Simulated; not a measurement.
# Pb2Ti2O6, r2SCAN: a self-consistent calculation at fixed positions

Program: an electronic-structure code (development build), plane waves with its own PAW datasets. The cell matches entry 2107529 of the Crystallography Open Database, at 0.963 times its volume per atom.

## Input

Lengths are in Å, energies in eV and positions fractional. Keys for the starting density, mixing and convergence are left out.

```yaml
crystal:
  lattice:
    - [3.91406012, 3.91406012, 0.0]
    - [0.0, 3.91406012, 3.91406012]
    - [3.91406012, 0.0, 3.91406012]
  atoms:
    - { symbol: Pb, position: [0.0, 0.0, 0.0] }
    - { symbol: Pb, position: [0.5, 0.5, 0.5] }
    - { symbol: Ti, position: [0.25, 0.25, 0.25] }
    - { symbol: Ti, position: [0.75, 0.75, 0.75] }
    - { symbol: O, position: [0.0, 0.5, 0.0] }
    - { symbol: O, position: [0.5, 0.0, 0.5] }
    - { symbol: O, position: [0.0, 0.0, 0.5] }
    - { symbol: O, position: [0.5, 0.5, 0.0] }
    - { symbol: O, position: [0.0, 0.5, 0.5] }
    - { symbol: O, position: [0.5, 0.0, 0.0] }
kpoints:
  mp_grid: { grid: [4, 4, 4], shift: [0.0, 0.0, 0.0] }
magnetization:
  spin_polarized: false
scf:
  occupations: { method: fermi_dirac }
hamiltonian:
  pseudopotentials: { kind: paw }
  xc: r2scan
basis:
  ecutwfc: 500
```

## Result

- Free energy: -32271.5027 eV per cell, -3227.1503 eV per atom (its zero depends on the PAW datasets)
- Energy extrapolated to zero smearing: -32271.5027 eV per cell
- Valence electrons: 88
- k-points at the start of the run: 8
- Spin: not polarised

Electrons near each atom are the smooth valence density's integral over a sphere (radii in Å: Pb 1.40, Ti 1.40, O 0.95). The spheres may overlap, only waves up to 11 Å⁻¹ are summed, and the values aren't ionic charges.

| Atom | Electrons |
|---|---|
| Pb 1 | 11.79 |
| Pb 2 | 11.79 |
| Ti 3 | 11.96 |
| Ti 4 | 11.96 |
| O 5 | 5.75 |
| O 6 | 5.75 |
| O 7 | 5.75 |
| O 8 | 5.75 |
| O 9 | 5.75 |
| O 10 | 5.75 |

Long-wave Fourier components of the smooth valence density, as its integral over the cell times exp(-iG·r), in electrons:

| h k l | d, Å | Re | Im |
|---|---|---|---|
| 1 1 0 | 3.914 | -8.70 | 0.00 |
| 0 1 1 | 3.914 | -8.70 | 0.00 |
| 1 0 1 | 3.914 | -8.70 | 0.00 |
| 0 1 -1 | 2.768 | 18.4 | 0.00 |
| 1 0 -1 | 2.768 | 18.4 | 0.00 |
| 1 2 1 | 2.768 | 18.4 | 0.00 |
| 1 -1 0 | 2.768 | 18.4 | 0.00 |
| 2 1 1 | 2.768 | 18.4 | 0.00 |
| 1 1 2 | 2.768 | 18.4 | 0.00 |
| 0 2 0 | 2.260 | 20.9 | 0.00 |
| 2 0 0 | 2.260 | 20.9 | 0.00 |
| 0 0 2 | 2.260 | 20.9 | 0.00 |
| 2 2 2 | 2.260 | 20.9 | 0.00 |
| 2 2 0 | 1.957 | 35.3 | 0.00 |

This state isn't known to be the ground state.
